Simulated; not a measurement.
# K2F9, PBE: a self-consistent calculation at fixed positions

Program: an electronic-structure code (development build), plane waves with its own PAW datasets. The cell is a crystal's, with a point defect. It was generated, and needn't be a real material.

## Input

Lengths are in Å, energies in eV and positions fractional. Keys for the starting density, mixing and convergence are left out.

```yaml
crystal:
  lattice:
    - [-0.038496, 6.178496, -0.102989]
    - [6.182107, -0.038496, 0.129918]
    - [2.938137, 3.175962, -6.492596]
  atoms:
    - { symbol: K, position: [0.849504, 0.557507, 0.770658] }
    - { symbol: K, position: [0.150308, 0.352506, 0.287938] }
    - { symbol: F, position: [0.401962, 0.12339, 0.723302] }
    - { symbol: F, position: [0.595567, 0.876082, 0.280306] }
    - { symbol: F, position: [0.782419, 0.413234, 0.541398] }
    - { symbol: F, position: [0.887355, 0.702518, 0.037931] }
    - { symbol: F, position: [0.177417, 0.004151, 0.64441] }
    - { symbol: F, position: [0.509208, 0.761067, 0.940278] }
    - { symbol: F, position: [0.322392, 0.650657, 0.419895] }
    - { symbol: F, position: [0.100588, 0.315639, 0.985271] }
    - { symbol: F, position: [0.766321, 0.896925, 0.45625] }
kpoints:
  mp_grid: { grid: [3, 3, 3], shift: [0.5, 0.0, 0.0] }
magnetization:
  spin_polarized: false
scf:
  occupations: { method: fermi_dirac }
  lower_state_search: "off"
hamiltonian:
  pseudopotentials: { kind: paw }
  xc: pbe
basis:
  ecutwfc: 420
```

## Result

- Free energy: -10331.6320 eV per cell, -939.2393 eV per atom (its zero depends on the PAW datasets)
- Energy extrapolated to zero smearing: -10331.2148 eV per cell
- Valence electrons: 81
- k-points at the start of the run: 14
- Spin: not polarised

Electrons near each atom are the smooth valence density's integral over a sphere (radii in Å: K 1.40, F 0.96). The spheres may overlap, only waves up to 11 Å⁻¹ are summed, and the values aren't ionic charges.

| Atom | Electrons |
|---|---|
| K 1 | 7.84 |
| K 2 | 7.82 |
| F 3 | 6.26 |
| F 4 | 6.28 |
| F 5 | 6.46 |
| F 6 | 6.36 |
| F 7 | 6.36 |
| F 8 | 6.40 |
| F 9 | 6.39 |
| F 10 | 6.42 |
| F 11 | 6.36 |

Long-wave Fourier components of the smooth valence density, as its integral over the cell times exp(-iG·r), in electrons:

| h k l | d, Å | Re | Im |
|---|---|---|---|
| 0 0 1 | 6.499 | -6.56 | 3.70 |
| 0 1 0 | 5.671 | -3.75 | 9.25 |
| 1 0 1 | 5.650 | 3.21 | -0.35 |
| 1 0 0 | 5.509 | 3.59 | 1.92 |
| 0 1 1 | 5.493 | -0.73 | 4.82 |
| 1 -1 0 | 4.393 | 1.66 | 6.47 |
| 1 1 1 | 4.343 | -1.23 | -1.15 |
| 1 -1 1 | 3.732 | 31.4 | 0.30 |
| 1 1 0 | 3.621 | -25.7 | -13.8 |
| 0 1 -1 | 3.618 | -10.2 | 0.39 |
| 1 0 2 | 3.603 | 6.24 | 0.61 |
| 1 1 2 | 3.601 | 8.12 | -3.49 |
| 1 -1 -1 | 3.554 | -22.6 | 4.83 |
| 1 0 -1 | 3.494 | 3.91 | -1.86 |

This state isn't known to be the ground state.
